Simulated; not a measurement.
# C3SnO2H8, a composed functional: a self-consistent calculation at fixed positions

Program: an electronic-structure code (development build), plane waves with its own PAW datasets. The system is an isolated atom, molecule or cluster in a periodic box.

## Input

Lengths are in Å, energies in eV and positions fractional. Keys for the starting density, mixing and convergence are left out.

```yaml
crystal:
  lattice:
    - [17.104559, 0.0, 0.0]
    - [0.0, 14.220306, 0.0]
    - [0.0, 0.0, 16.890611]
  atoms:
    - { symbol: C, position: [0.467081366, 0.482863472, 0.604497278] }
    - { symbol: C, position: [0.52103253, 0.496894077, 0.528232895] }
    - { symbol: Sn, position: [0.469547615, 0.515478605, 0.428101472] }
    - { symbol: C, position: [0.605112393, 0.52485866, 0.543235148] }
    - { symbol: O, position: [0.654291145, 0.443960567, 0.513231947] }
    - { symbol: O, position: [0.345708855, 0.489062214, 0.414186782] }
    - { symbol: H, position: [0.425094736, 0.535208142, 0.616987777] }
    - { symbol: H, position: [0.437870012, 0.41582774, 0.598983768] }
    - { symbol: H, position: [0.509962932, 0.480529062, 0.649912161] }
    - { symbol: H, position: [0.531264237, 0.541977486, 0.350087839] }
    - { symbol: H, position: [0.63036987, 0.58417226, 0.510272265] }
    - { symbol: H, position: [0.616516059, 0.532247471, 0.602795867] }
    - { symbol: H, position: [0.652754064, 0.447512851, 0.459848614] }
    - { symbol: H, position: [0.352004885, 0.4530157, 0.380359751] }
kpoints:
  mp_grid: { grid: [1, 1, 1], shift: [0.0, 0.0, 0.0] }
magnetization:
  spin_polarized: false
scf:
  occupations: { method: fermi_dirac }
  lower_state_search: "off"
hamiltonian:
  pseudopotentials: { kind: paw }
  xc: { exchange: r2scan, correlation: pbe }
basis:
  ecutwfc: 500
```

## Result

- Free energy: -8052.8438 eV per cell, -575.2031 eV per atom (its zero depends on the PAW datasets)
- Energy extrapolated to zero smearing: -8052.8438 eV per cell
- Valence electrons: 46
- k-points at the start of the run: 1
- Spin: not polarised

Electrons near each atom are the smooth valence density's integral over a sphere (radii in Å: C 1.06, Sn 1.40, O 0.95, H 0.66). The spheres may overlap, only waves up to 11 Å⁻¹ are summed, and the values aren't ionic charges.

| Atom | Electrons |
|---|---|
| C 1 | 4.64 |
| C 2 | 4.20 |
| Sn 3 | 12.51 |
| C 4 | 4.66 |
| O 5 | 5.99 |
| O 6 | 5.98 |
| H 7 | 0.93 |
| H 8 | 0.90 |
| H 9 | 0.92 |
| H 10 | 0.64 |
| H 11 | 0.89 |
| H 12 | 0.97 |
| H 13 | 1.25 |
| H 14 | 1.74 |

Long-wave Fourier components of the smooth valence density, as its integral over the cell times exp(-iG·r), in electrons:

| h k l | d, Å | Re | Im |
|---|---|---|---|
| 1 0 0 | 17.105 | -37.2 | 0.33 |
| 0 0 1 | 16.891 | -40.3 | -3.31 |
| 0 1 0 | 14.220 | -44.0 | -1.14 |
| 1 0 1 | 12.018 | 27.9 | 0.76 |
| 1 0 -1 | 12.018 | 36.9 | -3.68 |
| 1 1 0 | 10.935 | 36.3 | 0.21 |
| 1 -1 0 | 10.935 | 35.0 | -0.08 |
| 0 1 1 | 10.878 | 39.3 | 4.46 |
| 0 1 -1 | 10.878 | 37.8 | -2.18 |
| 1 1 1 | 9.179 | -28.4 | -1.34 |
| 1 1 -1 | 9.179 | -35.3 | 3.04 |
| 1 -1 1 | 9.179 | -25.0 | -1.04 |
| 1 -1 -1 | 9.179 | -35.4 | 3.50 |
| 2 0 0 | 8.552 | 18.0 | 0.78 |

This state isn't known to be the ground state.
